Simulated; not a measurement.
# Se4Na4K4, PBEsol: a self-consistent calculation at fixed positions

Program: an electronic-structure code (development build), plane waves with its own PAW datasets. The cell is a known structure type with other elements put in, at an estimated volume, with no exact symmetry. It was generated, and needn't be a real material.

## Input

Lengths are in Å, energies in eV and positions fractional. Keys for the starting density, mixing and convergence are left out.

```yaml
crystal:
  lattice:
    - [7.87081779, -0.26710623, -0.18412658]
    - [-0.15957456, 4.96045172, 0.12973099]
    - [-0.19755438, 0.23298812, 8.70599408]
  atoms:
    - { symbol: Se, position: [0.241041, 0.223427, 0.39995] }
    - { symbol: Se, position: [0.288914, 0.7351, 0.873474] }
    - { symbol: Se, position: [0.717321, 0.26216, 0.102809] }
    - { symbol: Se, position: [0.780258, 0.744643, 0.624631] }
    - { symbol: Na, position: [0.333369, 0.235359, 0.055923] }
    - { symbol: Na, position: [0.144966, 0.738144, 0.560635] }
    - { symbol: Na, position: [0.876981, 0.237402, 0.431196] }
    - { symbol: Na, position: [0.618741, 0.75749, 0.942754] }
    - { symbol: K, position: [0.488651, 0.241956, 0.696453] }
    - { symbol: K, position: [0.036972, 0.8004, 0.228167] }
    - { symbol: K, position: [0.995907, 0.210936, 0.82319] }
    - { symbol: K, position: [0.474483, 0.727965, 0.313825] }
kpoints:
  mp_grid: { grid: [3, 4, 2], shift: [0.5, 0.0, 0.5] }
magnetization:
  spin_polarized: false
scf:
  occupations: { method: fermi_dirac, width: 0.0733 }
  lower_state_search: "off"
hamiltonian:
  pseudopotentials: { kind: paw }
  xc: pbesol
basis:
  ecutwfc: 420
```

## Result

- Free energy: -33676.4831 eV per cell, -2806.3736 eV per atom (its zero depends on the PAW datasets)
- Energy extrapolated to zero smearing: -33676.4831 eV per cell
- Valence electrons: 136
- k-points at the start of the run: 12
- Spin: not polarised

Electrons near each atom are the smooth valence density's integral over a sphere (radii in Å: Se 1.40, Na 1.40, K 1.40). The spheres may overlap, only waves up to 11 Å⁻¹ are summed, and the values aren't ionic charges.

| Atom | Electrons |
|---|---|
| Se 1 | 15.05 |
| Se 2 | 15.02 |
| Se 3 | 14.95 |
| Se 4 | 14.95 |
| Na 5 | 8.28 |
| Na 6 | 8.32 |
| Na 7 | 8.27 |
| Na 8 | 8.36 |
| K 9 | 7.86 |
| K 10 | 7.86 |
| K 11 | 7.83 |
| K 12 | 7.85 |

Long-wave Fourier components of the smooth valence density, as the integral over the cell of the density times exp(-iG·r), in electrons:

| h k l | d, Å | Re | Im |
|---|---|---|---|
| 0 0 1 | 8.691 | -1.09 | 2.67 |
| 1 0 0 | 7.853 | -2.40 | -5.81 |
| 1 0 -1 | 5.957 | -15.0 | 4.24 |
| 1 0 1 | 5.704 | -18.9 | 1.71 |
| 0 1 0 | 4.947 | 3.82 | -0.01 |
| 0 1 1 | 4.396 | -23.1 | -4.52 |
| 0 0 2 | 4.345 | 9.43 | 4.58 |
| 1 -1 0 | 4.313 | 2.71 | -0.82 |
| 0 1 -1 | 4.209 | 20.8 | -0.64 |
| 1 1 0 | 4.070 | 5.32 | -3.59 |
| 1 -1 -1 | 3.972 | -13.5 | 4.39 |
| 2 0 0 | 3.926 | -28.6 | 3.85 |
| 1 0 -2 | 3.874 | -34.7 | 0.01 |
| 1 -1 1 | 3.763 | -19.8 | 4.86 |

This state isn't known to be the ground state.
